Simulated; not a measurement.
# F6Cs2ZrNa, PBE: a self-consistent calculation at fixed positions

Program: an electronic-structure code (development build), plane waves with its own PAW datasets. The cell is a known structure type with other elements put in, at an estimated volume. It was generated, and needn't be a real material.

## Input

Lengths are in Å, energies in eV and positions fractional. Keys for the starting density, mixing and convergence are left out.

```yaml
crystal:
  lattice:
    - [0.0, 6.038411, 0.0]
    - [6.038411, 0.0, 0.0]
    - [3.019205, 3.019205, -4.426295]
  atoms:
    - { symbol: F, position: [0.218, 0.218, 0.564] }
    - { symbol: F, position: [0.782, 0.782, 0.436] }
    - { symbol: F, position: [0.21, 0.21, 0.0] }
    - { symbol: F, position: [0.21, 0.79, 0.0] }
    - { symbol: F, position: [0.79, 0.79, 0.0] }
    - { symbol: F, position: [0.79, 0.21, 0.0] }
    - { symbol: Cs, position: [0.25, 0.75, 0.5] }
    - { symbol: Cs, position: [0.75, 0.25, 0.5] }
    - { symbol: Zr, position: [0.0, 0.0, 0.0] }
    - { symbol: Na, position: [0.5, 0.5, 0.0] }
kpoints:
  mp_grid: { grid: [4, 4, 4], shift: [0.0, 0.0, 0.5] }
magnetization:
  spin_polarized: false
scf:
  occupations: { method: fermi_dirac }
  lower_state_search: "off"
hamiltonian:
  pseudopotentials: { kind: paw }
  xc: pbe
basis:
  ecutwfc: 420
```

## Result

- Free energy: -21869.7404 eV per cell, -2186.9740 eV per atom (its zero depends on the PAW datasets)
- Energy extrapolated to zero smearing: -21869.6506 eV per cell
- Valence electrons: 81
- k-points at the start of the run: 11
- Spin: not polarised

Electrons near each atom are the smooth valence density's integral over a sphere (radii in Å: F 0.96, Cs 1.40, Zr 1.40, Na 1.40). The spheres may overlap, only waves up to 11 Å⁻¹ are summed, and the values aren't ionic charges.

| Atom | Electrons |
|---|---|
| F 1 | 6.79 |
| F 2 | 6.79 |
| F 3 | 6.87 |
| F 4 | 6.87 |
| F 5 | 6.87 |
| F 6 | 6.87 |
| Cs 7 | 6.74 |
| Cs 8 | 6.74 |
| Zr 9 | 12.60 |
| Na 10 | 8.31 |

Long-wave Fourier components of the smooth valence density, as its integral over the cell times exp(-iG·r), in electrons:

| h k l | d, Å | Re | Im |
|---|---|---|---|
| 0 1 1 | 4.988 | 10.0 | 0.00 |
| 1 0 1 | 4.988 | 10.0 | 0.00 |
| 0 1 0 | 4.988 | 10.0 | 0.00 |
| 1 0 0 | 4.988 | 10.0 | 0.00 |
| 0 0 1 | 4.426 | 18.9 | 0.00 |
| 1 1 1 | 4.270 | 19.6 | 0.00 |
| 1 -1 0 | 4.270 | 19.6 | 0.00 |
| 1 1 0 | 3.073 | 10.2 | 0.00 |
| 1 1 2 | 3.073 | 10.2 | 0.00 |
| 1 -1 1 | 3.073 | 10.2 | 0.00 |
| 1 -1 -1 | 3.073 | 10.2 | 0.00 |
| 0 2 1 | 3.019 | 10.4 | 0.00 |
| 2 0 1 | 3.019 | 10.4 | 0.00 |
| 1 0 2 | 2.651 | -1.85 | 0.00 |

This state isn't known to be the ground state.
